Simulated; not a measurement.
# BiN2Nd2, r2SCAN: a self-consistent calculation at fixed positions

Program: an electronic-structure code (development build), plane waves with its own PAW datasets. The cell is a known structure type with other elements put in, at an estimated volume. It was generated, and needn't be a real material.

## Input

Lengths are in Å, energies in eV and positions fractional. Keys for the starting density, mixing and convergence are left out.

```yaml
crystal:
  lattice:
    - [0.0, 4.06052662, 0.0]
    - [4.06052662, 0.0, 0.0]
    - [2.03026331, 2.03026331, -6.78581276]
  atoms:
    - { symbol: Bi, position: [0.0, 0.0, 0.0] }
    - { symbol: "N", position: [0.25, 0.75, 0.5] }
    - { symbol: "N", position: [0.75, 0.25, 0.5] }
    - { symbol: Nd, position: [0.344, 0.344, 0.312] }
    - { symbol: Nd, position: [0.656, 0.656, 0.688] }
kpoints:
  mp_grid: { grid: [5, 5, 3], shift: [0.0, 0.0, 0.5] }
magnetization:
  spin_polarized: false
scf:
  occupations: { method: gaussian, width: 0.1678 }
  lower_state_search: standard
hamiltonian:
  pseudopotentials: { kind: paw }
  xc: r2scan
basis:
  ecutwfc: 500
```

## Result

- Free energy: -27871.0824 eV per cell, -5574.2165 eV per atom (its zero depends on the PAW datasets)
- Energy extrapolated to zero smearing: -27870.9256 eV per cell
- Valence electrons: 53
- k-points at the start of the run: 24
- Spin: not polarised

Electrons near each atom are the smooth valence density's integral over a sphere (radii in Å: Bi 1.40, N 1.02, Nd 1.40). The spheres may overlap, only waves up to 11 Å⁻¹ are summed, and the values aren't ionic charges.

| Atom | Electrons |
|---|---|
| Bi 1 | 12.87 |
| N 2 | 4.72 |
| N 3 | 4.72 |
| Nd 4 | 11.53 |
| Nd 5 | 11.53 |

Long-wave Fourier components of the smooth valence density, as its integral over the cell times exp(-iG·r), in electrons:

| h k l | d, Å | Re | Im |
|---|---|---|---|
| 0 0 1 | 6.786 | -5.41 | 0.00 |
| 0 1 0 | 3.890 | 0.58 | 0.00 |
| 0 1 1 | 3.890 | 0.58 | 0.00 |
| 1 0 0 | 3.890 | 0.58 | 0.00 |
| 1 0 1 | 3.890 | 0.58 | 0.00 |
| 0 0 2 | 3.393 | 5.94 | 0.00 |
| 0 1 2 | 3.022 | 20.8 | 0.00 |
| 0 1 -1 | 3.022 | 20.8 | 0.00 |
| 1 0 2 | 3.022 | 20.8 | 0.00 |
| 1 0 -1 | 3.022 | 20.8 | 0.00 |
| 1 1 1 | 2.871 | 13.0 | 0.00 |
| 1 -1 0 | 2.871 | 13.0 | 0.00 |
| 1 1 0 | 2.644 | 8.73 | 0.00 |
| 1 1 2 | 2.644 | 8.74 | 0.00 |

This state isn't known to be the ground state.
